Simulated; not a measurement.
# Ba2Ni2P2F2, r2SCAN: a self-consistent calculation at fixed positions

Program: an electronic-structure code (development build), plane waves with its own PAW datasets. The cell is a known structure type with other elements put in, then strained and with its atoms displaced. It was generated, and needn't be a real material.

## Input

Lengths are in Å, energies in eV and positions fractional. Keys for the starting density, mixing and convergence are left out.

```yaml
crystal:
  lattice:
    - [4.175893, -0.01062, -0.030653]
    - [-0.01062, 4.200206, 0.009075]
    - [-0.069707, 0.020638, 9.495743]
  atoms:
    - { symbol: Ba, position: [0.247618, 0.292726, 0.299569] }
    - { symbol: Ba, position: [0.739927, 0.723262, 0.676342] }
    - { symbol: Ni, position: [0.21403, 0.764729, 0.99975] }
    - { symbol: Ni, position: [0.760418, 0.27949, 0.009852] }
    - { symbol: P, position: [0.706674, 0.689241, 0.150848] }
    - { symbol: P, position: [0.236459, 0.265864, 0.850107] }
    - { symbol: F, position: [0.227837, 0.714633, 0.483753] }
    - { symbol: F, position: [0.722441, 0.2642, 0.510338] }
kpoints:
  mp_grid: { grid: [4, 4, 2], shift: [0.0, 0.5, 0.5] }
magnetization:
  spin_polarized: false
scf:
  occupations: { method: fermi_dirac }
  lower_state_search: "off"
hamiltonian:
  pseudopotentials: { kind: paw }
  xc: r2scan
basis:
  ecutwfc: 500
```

## Result

- Free energy: -26765.6449 eV per cell, -3345.7056 eV per atom (its zero depends on the PAW datasets)
- Energy extrapolated to zero smearing: -26765.5574 eV per cell
- Valence electrons: 80
- k-points at the start of the run: 16
- Spin: not polarised

Electrons near each atom are the smooth valence density's integral over a sphere (radii in Å: Ba 1.40, Ni 1.38, P 1.39, F 0.96). The spheres may overlap, only waves up to 11 Å⁻¹ are summed, and the values aren't ionic charges.

| Atom | Electrons |
|---|---|
| Ba 1 | 7.37 |
| Ba 2 | 7.34 |
| Ni 3 | 17.37 |
| Ni 4 | 17.50 |
| P 5 | 4.54 |
| P 6 | 4.39 |
| F 7 | 6.72 |
| F 8 | 6.72 |

Long-wave Fourier components of the smooth valence density, as its integral over the cell times exp(-iG·r), in electrons:

| h k l | d, Å | Re | Im |
|---|---|---|---|
| 0 0 1 | 9.495 | 19.8 | -1.83 |
| 0 0 2 | 4.747 | 33.7 | -2.76 |
| 0 1 0 | 4.200 | -7.23 | -0.03 |
| 1 0 0 | 4.176 | 3.43 | 0.22 |
| 0 1 1 | 3.847 | -4.11 | 0.94 |
| 1 0 -1 | 3.843 | 9.30 | -0.64 |
| 0 1 -1 | 3.835 | 5.13 | -1.85 |
| 1 0 1 | 3.802 | -0.48 | -0.19 |
| 0 0 3 | 3.165 | 19.3 | -1.57 |
| 1 0 -2 | 3.158 | -8.41 | -0.05 |
| 0 1 2 | 3.152 | 3.44 | 1.42 |
| 0 1 -2 | 3.139 | -6.41 | 0.22 |
| 1 0 2 | 3.113 | 16.2 | 2.07 |
| 1 -1 0 | 2.969 | -27.1 | -6.14 |

This state isn't known to be the ground state.
